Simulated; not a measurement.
# Br2N2Hf2, PBE with spin-orbit coupling: a self-consistent calculation at fixed positions

Program: an electronic-structure code (development build), plane waves with its own PAW datasets. The cell is strained, with displaced atoms. It was generated, and needn't be a real material.

## Input

Lengths are in Å, energies in eV and positions fractional. Keys for the starting density, mixing and convergence are left out.

```yaml
crystal:
  lattice:
    - [4.018023, 0.003613, 0.003905]
    - [0.003125, 3.482261, 0.002564]
    - [0.0082, 0.006225, 8.429186]
  atoms:
    - { symbol: Br, position: [0.250724, 0.263563, 0.341063] }
    - { symbol: Br, position: [0.749305, 0.740555, 0.659374] }
    - { symbol: "N", position: [0.243516, 0.250064, 0.963801] }
    - { symbol: "N", position: [0.745542, 0.756214, 0.044193] }
    - { symbol: Hf, position: [0.254206, 0.743207, 0.092605] }
    - { symbol: Hf, position: [0.748024, 0.237805, 0.895965] }
kpoints:
  mp_grid: { grid: [5, 5, 2], shift: [0.0, 0.0, 0.0] }
magnetization:
  noncollinear: true
  spin_orbit: true
scf:
  occupations: { method: fermi_dirac }
hamiltonian:
  pseudopotentials: { kind: paw_fr }
  xc: pbe
basis:
  ecutwfc: 420
```

## Result

- Free energy: -37824.4255 eV per cell, -6304.0709 eV per atom (its zero depends on the PAW datasets)
- Energy extrapolated to zero smearing: -37824.4255 eV per cell
- Valence electrons: 76
- k-points at the start of the run: 26
- Spin: spinor wavefunctions, with every site's spin moment under 0.01 μB

Electrons near each atom are the smooth valence density's integral over a sphere (radii in Å: Br 1.40, N 1.02, Hf 1.40). The spheres may overlap, only waves up to 11 Å⁻¹ are summed, and the values aren't ionic charges.

| Atom | Electrons |
|---|---|
| Br 1 | 6.15 |
| Br 2 | 6.18 |
| N 3 | 5.20 |
| N 4 | 5.16 |
| Hf 5 | 24.61 |
| Hf 6 | 24.42 |

Long-wave Fourier components of the smooth valence density, as its integral over the cell times exp(-iG·r), in electrons:

| h k l | d, Å | Re | Im |
|---|---|---|---|
| 0 0 1 | 8.429 | 42.2 | 1.15 |
| 0 0 2 | 4.215 | 17.3 | 0.65 |
| 1 0 0 | 4.018 | -0.78 | -0.01 |
| 1 0 1 | 3.630 | -27.3 | -0.63 |
| 1 0 -1 | 3.624 | 26.2 | -1.04 |
| 0 1 0 | 3.482 | 0.26 | 0.04 |
| 0 1 1 | 3.220 | 18.1 | 2.06 |
| 0 1 -1 | 3.217 | -16.4 | -0.55 |
| 1 0 2 | 2.911 | -24.1 | -2.20 |
| 1 0 -2 | 2.905 | 23.7 | -2.84 |
| 0 0 3 | 2.810 | 0.78 | -1.40 |
| 0 1 2 | 2.686 | 37.8 | 3.71 |
| 0 1 -2 | 2.683 | -37.1 | 0.31 |
| 1 1 0 | 2.634 | 21.0 | 1.64 |

This state isn't known to be the ground state.
